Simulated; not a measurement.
# La2Cu2Si2, a composed functional: a self-consistent calculation at fixed positions

Program: an electronic-structure code (development build), plane waves with its own PAW datasets. The cell is strained, with displaced atoms. It was generated, and needn't be a real material.

## Input

Lengths are in Å, energies in eV and positions fractional. Keys for the starting density, mixing and convergence are left out.

```yaml
crystal:
  lattice:
    - [4.225336, 0.00521, -0.009092]
    - [-2.108156, 3.639557, -0.008264]
    - [-0.017383, -0.02828, 8.121609]
  atoms:
    - { symbol: La, position: [0.014602, 0.987194, 0.994987] }
    - { symbol: La, position: [0.97091, 0.971256, 0.500815] }
    - { symbol: Cu, position: [0.340231, 0.647171, 0.24723], spin: 1.0 }
    - { symbol: Cu, position: [0.674786, 0.340817, 0.751645], spin: -1.0 }
    - { symbol: Si, position: [0.345303, 0.654032, 0.750631] }
    - { symbol: Si, position: [0.663399, 0.309281, 0.25232] }
kpoints:
  mp_grid: { grid: [3, 3, 1], shift: [0, 0, 0] }
magnetization:
  spin_polarized: true
scf:
  occupations: { method: methfessel_paxton, width: 0.2136 }
hamiltonian:
  pseudopotentials: { kind: paw }
  xc:
    exchange: pbe
    correlation: pbe
    exx: { coeff: 0.301, omega: 0.326 }
basis:
  ecutwfc: 420
```

## Result

The hybrid ran on the mesh above. Its free energy and density were then corrected to a 5×5×3 mesh, by adding the change that a PBE run showed between the two meshes.

- Free energy: -27035.5366 eV per cell, -4505.9228 eV per atom (its zero depends on the PAW datasets)
- Valence electrons: 68
- k-points at the start of the run: 5
- Spin: collinear
- Total spin moment of the cell: about 0.0 μB

Electrons near each atom are the smooth valence density's integral over a sphere (radii in Å: La 1.40, Cu 1.40, Si 1.40). The spheres may overlap, only waves up to 11 Å⁻¹ are summed, and the values aren't ionic charges. The spin moments are the program's own, from other spheres that don't overlap.

| Atom | Electrons | Spin moment, μB |
|---|---|---|
| La 1 | 8.21 | -0.10 |
| La 2 | 8.20 | -0.09 |
| Cu 3 | 18.73 | -0.04 |
| Cu 4 | 18.76 | -0.04 |
| Si 5 | 3.49 | 0.00 |
| Si 6 | 3.45 | 0.00 |

Long-wave Fourier components of the smooth valence density, as the integral over the cell of the density times exp(-iG·r), in electrons:

| h k l | d, Å | Re | Im |
|---|---|---|---|
| 0 0 1 | 8.121 | 0.47 | 0.34 |
| 0 0 2 | 4.061 | -24.8 | 0.18 |
| 1 0 0 | 3.659 | -7.08 | 1.28 |
| 1 -1 0 | 3.651 | -4.66 | 0.51 |
| 0 1 0 | 3.642 | -9.20 | 0.52 |
| 1 0 -1 | 3.345 | 23.9 | -2.75 |
| 0 1 -1 | 3.332 | -22.6 | -1.16 |
| 1 -1 -1 | 3.330 | -25.2 | 1.13 |
| 1 -1 1 | 3.330 | 24.8 | -2.47 |
| 1 0 1 | 3.327 | -24.1 | -0.04 |
| 0 1 1 | 3.315 | 22.2 | 0.45 |
| 1 0 -2 | 2.728 | 21.9 | -0.70 |
| 0 1 -2 | 2.721 | 22.5 | 1.24 |
| 1 -1 -2 | 2.715 | 18.4 | -1.83 |

This state isn't known to be the ground state. The atoms' spin moments are those before the correction to the finer mesh.
